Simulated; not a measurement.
# PBrMg2, r2SCAN: a self-consistent calculation at fixed positions

Program: an electronic-structure code (development build), plane waves with its own PAW datasets. The cell is a known structure type with other elements put in, at an estimated volume. It was generated, and needn't be a real material.

## Input

Lengths are in Å, energies in eV and positions fractional. Keys for the starting density, mixing and convergence are left out.

```yaml
crystal:
  lattice:
    - [2.06935, 3.584217, 0.0]
    - [-2.06935, 3.584217, 0.0]
    - [-2.06935, 1.194736, 6.76527]
  atoms:
    - { symbol: P, position: [0.5, 0.0, 0.5] }
    - { symbol: Br, position: [0.0, 0.0, 0.0] }
    - { symbol: Mg, position: [0.245, 0.51, 0.735] }
    - { symbol: Mg, position: [0.755, 0.49, 0.265] }
kpoints:
  mp_grid: { grid: [5, 5, 3], shift: [0.0, 0.0, 0.0] }
magnetization:
  spin_polarized: false
scf:
  occupations: { method: fermi_dirac }
  lower_state_search: "off"
hamiltonian:
  pseudopotentials: { kind: paw }
  xc: r2scan
basis:
  ecutwfc: 500
```

## Result

- Free energy: -7407.7601 eV per cell, -1851.9400 eV per atom (its zero depends on the PAW datasets)
- Energy extrapolated to zero smearing: -7407.7486 eV per cell
- Valence electrons: 32
- k-points at the start of the run: 24
- Spin: not polarised

Electrons near each atom are the smooth valence density's integral over a sphere (radii in Å: P 1.39, Br 1.40, Mg 1.40). The spheres may overlap, only waves up to 11 Å⁻¹ are summed, and the values aren't ionic charges.

| Atom | Electrons |
|---|---|
| P 1 | 4.36 |
| Br 2 | 6.13 |
| Mg 3 | 8.63 |
| Mg 4 | 8.63 |

Long-wave Fourier components of the smooth valence density, as its integral over the cell times exp(-iG·r), in electrons:

| h k l | d, Å | Re | Im |
|---|---|---|---|
| 0 0 1 | 6.765 | -0.33 | 0.00 |
| 0 1 1 | 3.530 | 1.71 | 0.00 |
| 1 0 0 | 3.530 | 1.71 | 0.00 |
| 1 1 0 | 3.530 | 1.71 | 0.00 |
| 0 0 2 | 3.383 | -8.67 | 0.00 |
| 0 1 0 | 3.380 | -8.82 | 0.00 |
| 1 0 -1 | 3.380 | -8.83 | 0.00 |
| 1 1 1 | 3.380 | -8.83 | 0.00 |
| 1 0 1 | 2.928 | 18.1 | 0.00 |
| 0 1 2 | 2.928 | 18.1 | 0.00 |
| 1 1 -1 | 2.928 | 18.1 | 0.00 |
| 0 1 -1 | 2.687 | 3.21 | 0.00 |
| 1 0 -2 | 2.687 | 3.21 | 0.00 |
| 1 1 2 | 2.687 | 3.21 | 0.00 |

This state isn't known to be the ground state.
